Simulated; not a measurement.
# SeLa, r2SCAN: a self-consistent calculation at fixed positions

Program: an electronic-structure code (development build), plane waves with its own PAW datasets. The cell is a known structure type with other elements put in, at an estimated volume. It was generated, and needn't be a real material.

## Input

Lengths are in Å, energies in eV and positions fractional. Keys for the starting density, mixing and convergence are left out.

```yaml
crystal:
  lattice:
    - [0.0, 3.060584, 3.060584]
    - [3.060584, 0.0, 3.060584]
    - [3.060584, 3.060584, 0.0]
  atoms:
    - { symbol: Se, position: [0.5, 0.5, 0.5] }
    - { symbol: La, position: [0.0, 0.0, 0.0] }
kpoints:
  mp_grid: { grid: [5, 5, 5], shift: [0.0, 0.0, 0.0] }
magnetization:
  spin_polarized: false
scf:
  occupations: { method: fermi_dirac, width: 0.011 }
  lower_state_search: "off"
hamiltonian:
  pseudopotentials: { kind: paw }
  xc: r2scan
basis:
  ecutwfc: 500
```

## Result

- Free energy: -11747.3200 eV per cell, -5873.6600 eV per atom (its zero depends on the PAW datasets)
- Energy extrapolated to zero smearing: -11747.3186 eV per cell
- Valence electrons: 27
- k-points at the start of the run: 10
- Spin: not polarised

Electrons near each atom are the smooth valence density's integral over a sphere (radii in Å: Se 1.40, La 1.40). The spheres may overlap, only waves up to 11 Å⁻¹ are summed, and the values aren't ionic charges.

| Atom | Electrons |
|---|---|
| Se 1 | 15.16 |
| La 2 | 8.19 |

Long-wave Fourier components of the smooth valence density, as its integral over the cell times exp(-iG·r), in electrons:

| h k l | d, Å | Re | Im |
|---|---|---|---|
| 0 1 0 | 3.534 | -6.97 | 0.00 |
| 1 0 0 | 3.534 | -6.97 | 0.00 |
| 0 0 1 | 3.534 | -6.97 | 0.00 |
| 1 1 1 | 3.534 | -6.97 | 0.00 |
| 0 1 1 | 3.061 | 15.2 | 0.00 |
| 1 0 1 | 3.061 | 15.2 | 0.00 |
| 1 1 0 | 3.061 | 15.2 | 0.00 |
| 1 -1 0 | 2.164 | 10.2 | 0.00 |
| 0 1 -1 | 2.164 | 10.2 | 0.00 |
| 1 0 -1 | 2.164 | 10.2 | 0.00 |
| 1 2 1 | 2.164 | 10.2 | 0.00 |
| 2 1 1 | 2.164 | 10.2 | 0.00 |
| 1 1 2 | 2.164 | 10.2 | 0.00 |
| 1 -1 1 | 1.846 | -6.09 | 0.00 |

This state isn't known to be the ground state.
